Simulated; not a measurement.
# Mn2I4, a composed functional: a self-consistent calculation at fixed positions

Program: an electronic-structure code (development build), plane waves with its own PAW datasets. The cell is strained, with displaced atoms. It was generated, and needn't be a real material.

## Input

Lengths are in Å, energies in eV and positions fractional. Keys for the starting density, mixing and convergence are left out.

```yaml
crystal:
  lattice:
    - [6.283835, 3.637778, 0.077893]
    - [-2.09278, 3.634604, -0.007717]
    - [4.258483, 0.027494, 6.954076]
  atoms:
    - { symbol: Mn, position: [0.025236, 0.039402, 0.992026], spin: 4.5 }
    - { symbol: Mn, position: [0.492777, 0.491968, 0.003968], spin: 4.5 }
    - { symbol: I, position: [0.042059, 0.580493, 0.23436] }
    - { symbol: I, position: [0.537358, 0.150679, 0.234287] }
    - { symbol: I, position: [0.437656, 0.86897, 0.767358] }
    - { symbol: I, position: [0.959105, 0.421069, 0.785124] }
kpoints:
  mp_grid: { grid: [2, 3, 2], shift: [0, 0, 0] }
magnetization:
  spin_polarized: true
scf:
  occupations: { method: fermi_dirac }
hamiltonian:
  pseudopotentials: { kind: paw }
  xc:
    exchange: pbe
    correlation: pbe
    exx: [{ coeff: 0.214, omega: 1.011 }, { coeff: 0.117 }]
total_charge: -1
basis:
  ecutwfc: 420
```

## Result

The hybrid ran on the mesh above. Its free energy and density were then corrected to a 3×5×3 mesh, by adding the change that a PBE run showed between the two meshes.

- Free energy: -37857.3931 eV per cell, -6309.5655 eV per atom (its zero depends on the PAW datasets)
- Valence electrons: 99
- k-points at the start of the run: 8
- Spin: collinear
- Total spin moment of the cell: about 9.0 μB

Electrons near each atom are the smooth valence density's integral over a sphere (radii in Å: Mn 1.40, I 1.40). The spheres may overlap, only waves up to 11 Å⁻¹ are summed, and the values aren't ionic charges. The spin moments are the program's own, from other spheres that don't overlap.

| Atom | Electrons | Spin moment, μB |
|---|---|---|
| Mn 1 | 14.07 | 4.10 |
| Mn 2 | 13.91 | 4.20 |
| I 3 | 15.22 | 0.05 |
| I 4 | 15.19 | 0.05 |
| I 5 | 15.21 | 0.05 |
| I 6 | 15.20 | 0.05 |

Long-wave Fourier components of the smooth valence density, as its integral over the cell times exp(-iG·r), in electrons:

| h k l | d, Å | Re | Im |
|---|---|---|---|
| 0 0 1 | 6.910 | 35.4 | 0.00 |
| 1 0 1 | 6.484 | 3.12 | -1.07 |
| 1 0 0 | 6.371 | 0.39 | -5.10 |
| 0 1 -1 | 4.017 | 5.06 | -6.47 |
| 0 1 0 | 4.009 | -6.45 | -4.44 |
| 1 0 2 | 3.928 | 0.06 | 4.12 |
| 1 0 -1 | 3.853 | -0.12 | -3.53 |
| 1 1 0 | 3.635 | -3.63 | -3.43 |
| 2 0 1 | 3.630 | 2.55 | -3.48 |
| 1 -1 1 | 3.628 | -0.92 | -0.19 |
| 0 0 2 | 3.455 | -21.2 | 3.42 |
| 2 0 2 | 3.242 | -19.2 | -2.06 |
| 1 -1 2 | 3.231 | 54.7 | 1.23 |
| 1 1 1 | 3.227 | 52.1 | -3.63 |

This state isn't known to be the ground state.
